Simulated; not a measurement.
# Bi2SnTe2S2, PBE0: a self-consistent calculation at fixed positions

Program: an electronic-structure code (development build), plane waves with its own PAW datasets. The cell is a known structure type with other elements put in, at an estimated volume. It was generated, and needn't be a real material.

## Input

Lengths are in Å, energies in eV and positions fractional. Keys for the starting density, mixing and convergence are left out.

```yaml
crystal:
  lattice:
    - [2.126881, 3.683861, 0.0]
    - [-2.126881, 3.683861, 0.0]
    - [0.0, -2.455908, 13.41942]
  atoms:
    - { symbol: Bi, position: [0.58139, 0.58139, 0.74417] }
    - { symbol: Bi, position: [0.41861, 0.41861, 0.25583] }
    - { symbol: Sn, position: [0.0, 0.0, 0.0] }
    - { symbol: Te, position: [0.87066, 0.87066, 0.61198] }
    - { symbol: Te, position: [0.12934, 0.12934, 0.38802] }
    - { symbol: S, position: [0.29134, 0.29134, 0.87402] }
    - { symbol: S, position: [0.70866, 0.70866, 0.12598] }
kpoints:
  mp_grid: { grid: [3, 3, 1], shift: [0, 0, 0] }
magnetization:
  spin_polarized: false
scf:
  occupations: { method: fermi_dirac, width: 0.1326 }
hamiltonian:
  pseudopotentials: { kind: paw }
  xc: pbe0
basis:
  ecutwfc: 420
```

## Result

The hybrid ran on the mesh above. Its free energy and density were then corrected to a 5×5×2 mesh, by adding the change that a PBE run showed between the two meshes.

- Free energy: -46596.4362 eV per cell, -6656.6337 eV per atom (its zero depends on the PAW datasets)
- Valence electrons: 88
- k-points at the start of the run: 4
- Spin: not polarised

Electrons near each atom are the smooth valence density's integral over a sphere (radii in Å: Bi 1.40, Sn 1.40, Te 1.40, S 1.32). The spheres may overlap, only waves up to 11 Å⁻¹ are summed, and the values aren't ionic charges.

| Atom | Electrons |
|---|---|
| Bi 1 | 12.62 |
| Bi 2 | 12.62 |
| Sn 3 | 11.91 |
| Te 4 | 14.06 |
| Te 5 | 14.06 |
| S 6 | 5.23 |
| S 7 | 5.23 |

Long-wave Fourier components of the smooth valence density, as its integral over the cell times exp(-iG·r), in electrons:

| h k l | d, Å | Re | Im |
|---|---|---|---|
| 0 0 1 | 13.419 | -3.09 | 0.00 |
| 0 0 2 | 6.710 | -8.88 | 0.00 |
| 0 0 3 | 4.473 | 19.4 | 0.00 |
| 1 1 -1 | 3.668 | 6.20 | 0.00 |
| 0 1 0 | 3.668 | 6.21 | 0.00 |
| 1 0 0 | 3.668 | 6.21 | 0.00 |
| 1 1 0 | 3.624 | 11.8 | 0.00 |
| 0 1 -1 | 3.624 | 11.8 | 0.00 |
| 1 0 -1 | 3.624 | 11.8 | 0.00 |
| 1 1 -2 | 3.459 | -16.8 | 0.00 |
| 0 1 1 | 3.459 | -16.8 | 0.00 |
| 1 0 1 | 3.459 | -16.8 | 0.00 |
| 0 0 4 | 3.355 | 0.33 | 0.00 |
| 0 1 -2 | 3.350 | 4.84 | 0.00 |

This state isn't known to be the ground state.
